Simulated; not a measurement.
# Cs4Ga2Pd4, a composed functional: a self-consistent calculation at fixed positions

Program: an electronic-structure code (development build), plane waves with its own PAW datasets. The cell is a known structure type with other elements put in, at an estimated volume. It was generated, and needn't be a real material.

## Input

Lengths are in Å, energies in eV and positions fractional. Keys for the starting density, mixing and convergence are left out.

```yaml
crystal:
  lattice:
    - [0.0, 0.0, 6.667124]
    - [7.027185, -3.707527, 3.333562]
    - [7.027185, 3.707527, -3.333562]
  atoms:
    - { symbol: Cs, position: [0.34, 0.0129, 0.6929] }
    - { symbol: Cs, position: [0.66, 0.9871, 0.3071] }
    - { symbol: Cs, position: [0.16, 0.6929, 0.0129] }
    - { symbol: Cs, position: [0.84, 0.3071, 0.9871] }
    - { symbol: Ga, position: [0.25, 0.5, 0.5] }
    - { symbol: Ga, position: [0.75, 0.5, 0.5] }
    - { symbol: Pd, position: [0.3252, 0.773, 0.4234] }
    - { symbol: Pd, position: [0.6748, 0.227, 0.5766] }
    - { symbol: Pd, position: [0.1748, 0.4234, 0.773] }
    - { symbol: Pd, position: [0.8252, 0.5766, 0.227] }
kpoints:
  mp_grid: { grid: [4, 3, 3], shift: [0.5, 0.5, 0.5] }
magnetization:
  spin_polarized: false
scf:
  occupations: { method: fermi_dirac }
  lower_state_search: "off"
hamiltonian:
  pseudopotentials: { kind: paw }
  xc: { exchange: { b88: 0.83, rpbe: 0.17 }, correlation: pbesol }
basis:
  ecutwfc: 420
```

## Result

- Free energy: -58396.0116 eV per cell, -5839.6012 eV per atom (its zero depends on the PAW datasets)
- Energy extrapolated to zero smearing: -58395.9513 eV per cell
- Valence electrons: 134
- k-points at the start of the run: 12
- Spin: not polarised

Electrons near each atom are the smooth valence density's integral over a sphere (radii in Å: Cs 1.40, Ga 1.40, Pd 1.40). The spheres may overlap, only waves up to 11 Å⁻¹ are summed, and the values aren't ionic charges.

| Atom | Electrons |
|---|---|
| Cs 1 | 6.70 |
| Cs 2 | 6.70 |
| Cs 3 | 6.70 |
| Cs 4 | 6.70 |
| Ga 5 | 12.05 |
| Ga 6 | 12.05 |
| Pd 7 | 17.25 |
| Pd 8 | 17.25 |
| Pd 9 | 17.25 |
| Pd 10 | 17.25 |

Long-wave Fourier components of the smooth valence density, as its integral over the cell times exp(-iG·r), in electrons:

| h k l | d, Å | Re | Im |
|---|---|---|---|
| 0 1 1 | 7.027 | 38.3 | 0.00 |
| 0 0 1 | 6.558 | -39.3 | 0.00 |
| 0 1 0 | 6.558 | -39.3 | 0.00 |
| 1 0 -2 | 4.051 | -32.1 | 0.00 |
| 1 1 1 | 4.051 | -32.1 | 0.00 |
| 1 2 0 | 4.051 | 32.1 | 0.00 |
| 1 -1 -1 | 4.051 | 32.1 | 0.00 |
| 0 1 2 | 3.961 | -22.6 | 0.00 |
| 0 2 1 | 3.961 | -22.6 | 0.00 |
| 0 1 -1 | 3.708 | -18.7 | 0.00 |
| 0 2 2 | 3.514 | -34.7 | 0.00 |
| 2 1 -1 | 3.334 | 46.1 | 0.00 |
| 0 0 2 | 3.279 | 10.7 | 0.00 |
| 0 2 0 | 3.279 | 10.7 | 0.00 |

This state isn't known to be the ground state.
